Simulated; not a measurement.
# C2, a composed functional: a self-consistent calculation at fixed positions

Program: an electronic-structure code (development build), plane waves with its own PAW datasets. The system is an isolated atom, molecule or cluster in a periodic box.

## Input

Lengths are in Å, energies in eV and positions fractional. Keys for the starting density, mixing and convergence are left out.

```yaml
crystal:
  lattice:
    - [11.991343, 0.0, 0.0]
    - [0.0, 8.520487, 0.0]
    - [0.0, 0.0, 11.068757]
  atoms:
    - { symbol: C, position: [0.317131, 0.617793, 0.082507] }
    - { symbol: C, position: [0.146458, 0.626452, 0.06781] }
kpoints:
  mp_grid: { grid: [1, 1, 1], shift: [0.0, 0.0, 0.0] }
magnetization:
  spin_polarized: false
scf:
  occupations: { method: fermi_dirac }
  lower_state_search: "off"
hamiltonian:
  pseudopotentials: { kind: paw }
  xc: { exchange: r2scan, correlation: pbe }
basis:
  ecutwfc: 500
```

## Result

- Free energy: -489.0363 eV per cell, -244.5182 eV per atom (its zero depends on the PAW datasets)
- Energy extrapolated to zero smearing: -488.8973 eV per cell
- Valence electrons: 8
- k-points at the start of the run: 1
- Spin: not polarised

Electrons near each atom are the smooth valence density's integral over a sphere (radii in Å: C 1.06). The spheres may overlap, only waves up to 11 Å⁻¹ are summed, and the values aren't ionic charges.

| Atom | Electrons |
|---|---|
| C 1 | 2.93 |
| C 2 | 2.93 |

Long-wave Fourier components of the smooth valence density, as its integral over the cell times exp(-iG·r), in electrons:

| h k l | d, Å | Re | Im |
|---|---|---|---|
| 1 0 0 | 11.991 | 0.74 | -6.48 |
| 0 0 1 | 11.069 | 6.78 | -3.46 |
| 0 1 0 | 8.521 | -5.30 | 5.11 |
| 1 0 1 | 8.133 | -2.11 | -5.65 |
| 1 0 -1 | 8.133 | 3.54 | -5.32 |
| 1 1 0 | 6.946 | 3.72 | 4.86 |
| 1 -1 0 | 6.946 | -4.56 | 3.76 |
| 0 1 1 | 6.752 | -2.28 | 6.64 |
| 0 1 -1 | 6.752 | -6.70 | 2.04 |
| 2 0 0 | 5.996 | -3.01 | -0.70 |
| 1 1 1 | 5.883 | 5.12 | 2.44 |
| 1 1 -1 | 5.883 | 1.08 | 5.89 |
| 1 -1 1 | 5.883 | -2.17 | 5.01 |
| 1 -1 -1 | 5.883 | -5.67 | 1.25 |

This state isn't known to be the ground state.
